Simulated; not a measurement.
# RbBH4, PBE: a self-consistent calculation at fixed positions

Program: an electronic-structure code (development build), plane waves with its own PAW datasets. The cell is disordered. It was generated, and needn't be a real material.

## Input

Lengths are in Å, energies in eV and positions fractional. Keys for the starting density, mixing and convergence are left out.

```yaml
crystal:
  lattice:
    - [3.730185, -0.21229, -0.101343]
    - [-0.064891, 4.256063, 0.551931]
    - [0.601134, -0.453255, 3.56863]
  atoms:
    - { symbol: Rb, position: [0.79706, 0.688249, 0.152713] }
    - { symbol: B, position: [0.265539, 0.214103, 0.125287] }
    - { symbol: H, position: [0.235975, 0.666135, 0.571579] }
    - { symbol: H, position: [0.261686, 0.399348, 0.48519] }
    - { symbol: H, position: [0.107674, 0.302973, 0.777652] }
    - { symbol: H, position: [0.499454, 0.204143, 0.437087] }
kpoints:
  mp_grid: { grid: [5, 4, 5], shift: [0.5, 0.5, 0.0] }
magnetization:
  spin_polarized: false
scf:
  occupations: { method: cold, width: 0.1379 }
  lower_state_search: "off"
hamiltonian:
  pseudopotentials: { kind: paw }
  xc: pbe
basis:
  ecutwfc: 420
```

## Result

- Free energy: -3480.3944 eV per cell, -580.0657 eV per atom (its zero depends on the PAW datasets)
- Energy extrapolated to zero smearing: -3480.3952 eV per cell
- Valence electrons: 16
- k-points at the start of the run: 50
- Spin: not polarised

Electrons near each atom are the smooth valence density's integral over a sphere (radii in Å: Rb 1.40, B 1.15, H 0.66). The spheres may overlap, only waves up to 11 Å⁻¹ are summed, and the values aren't ionic charges.

| Atom | Electrons |
|---|---|
| Rb 1 | 7.63 |
| B 2 | 2.50 |
| H 3 | 0.63 |
| H 4 | 0.68 |
| H 5 | 0.61 |
| H 6 | 0.61 |

Long-wave Fourier components of the smooth valence density, as its integral over the cell times exp(-iG·r), in electrons:

| h k l | d, Å | Re | Im |
|---|---|---|---|
| 0 1 0 | 4.280 | -2.83 | 2.27 |
| 1 0 0 | 3.688 | 1.24 | 1.26 |
| 0 0 1 | 3.608 | 2.17 | -4.74 |
| 1 -1 0 | 2.905 | 4.00 | -2.11 |
| 1 0 1 | 2.790 | 4.00 | 2.33 |
| 0 1 1 | 2.774 | 1.99 | 2.08 |
| 0 1 -1 | 2.744 | -2.10 | 0.77 |
| 1 1 0 | 2.695 | -5.01 | 0.61 |
| 1 0 -1 | 2.410 | -1.30 | 2.05 |
| 1 -1 1 | 2.391 | -0.23 | -3.61 |
| 1 1 1 | 2.287 | -2.02 | 1.16 |
| 1 -1 -1 | 2.153 | 3.61 | 0.83 |
| 0 2 0 | 2.140 | -2.97 | -1.81 |
| 1 1 -1 | 2.050 | -1.70 | -3.01 |

This state isn't known to be the ground state.
